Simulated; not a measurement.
# O8P2In2, r2SCAN with spin-orbit coupling: a self-consistent calculation at fixed positions

Program: an electronic-structure code (development build), plane waves with its own PAW datasets. The cell matches entry 2310636 of the Crystallography Open Database, at 0.980 times its volume per atom.

## Input

Lengths are in Å, energies in eV and positions fractional. Keys for the starting density, mixing and convergence are left out.

```yaml
crystal:
  lattice:
    - [2.636362, 3.899412, 0.0]
    - [2.636362, -3.899412, 0.0]
    - [0.0, 0.0, -6.722028]
  atoms:
    - { symbol: O, position: [0.715, 0.765, 0.75] }
    - { symbol: O, position: [0.285, 0.235, 0.25] }
    - { symbol: O, position: [0.765, 0.715, 0.25] }
    - { symbol: O, position: [0.235, 0.285, 0.75] }
    - { symbol: P, position: [0.36, 0.64, 0.75] }
    - { symbol: P, position: [0.64, 0.36, 0.25] }
    - { symbol: In, position: [0.0, 0.0, 0.0] }
    - { symbol: In, position: [0.0, 0.0, 0.5] }
    - { symbol: O, position: [0.246, 0.754, 0.938] }
    - { symbol: O, position: [0.754, 0.246, 0.438] }
    - { symbol: O, position: [0.754, 0.246, 0.062] }
    - { symbol: O, position: [0.246, 0.754, 0.562] }
kpoints:
  mp_grid: { grid: [4, 4, 3], shift: [0.0, 0.0, 0.5] }
magnetization:
  noncollinear: true
  spin_orbit: true
scf:
  occupations: { method: fermi_dirac }
hamiltonian:
  pseudopotentials: { kind: paw_fr }
  xc: r2scan
basis:
  ecutwfc: 500
```

## Result

- Free energy: -17276.1410 eV per cell, -1439.6784 eV per atom (its zero depends on the PAW datasets)
- Energy extrapolated to zero smearing: -17276.1410 eV per cell
- Valence electrons: 84
- k-points at the start of the run: 14
- Spin: spinor wavefunctions, with every site's spin moment under 0.01 μB

Electrons near each atom are the smooth valence density's integral over a sphere (radii in Å: O 0.95, P 1.39, In 1.40). The spheres may overlap, only waves up to 11 Å⁻¹ are summed, and the values aren't ionic charges.

| Atom | Electrons |
|---|---|
| O 1 | 5.97 |
| O 2 | 5.97 |
| O 3 | 5.97 |
| O 4 | 5.97 |
| P 5 | 9.55 |
| P 6 | 9.55 |
| In 7 | 11.84 |
| In 8 | 11.84 |
| O 9 | 5.98 |
| O 10 | 5.98 |
| O 11 | 5.98 |
| O 12 | 5.98 |

Long-wave Fourier components of the smooth valence density, as its integral over the cell times exp(-iG·r), in electrons:

| h k l | d, Å | Re | Im |
|---|---|---|---|
| 0 1 0 | 4.368 | 14.8 | 0.00 |
| 1 0 0 | 4.368 | 14.8 | 0.00 |
| 1 -1 0 | 3.899 | 15.7 | 0.00 |
| 0 1 1 | 3.663 | -11.1 | 0.00 |
| 0 1 -1 | 3.663 | 11.1 | 0.00 |
| 1 0 1 | 3.663 | 11.1 | 0.00 |
| 1 0 -1 | 3.663 | -11.1 | 0.00 |
| 1 -1 1 | 3.373 | -9.12 | 0.00 |
| 1 -1 -1 | 3.373 | 9.12 | 0.00 |
| 0 0 2 | 3.361 | 7.05 | 0.00 |
| 0 1 2 | 2.664 | 16.3 | 0.00 |
| 0 1 -2 | 2.664 | 16.3 | 0.00 |
| 1 0 2 | 2.664 | 16.3 | 0.00 |
| 1 0 -2 | 2.664 | 16.3 | 0.00 |

This state isn't known to be the ground state.
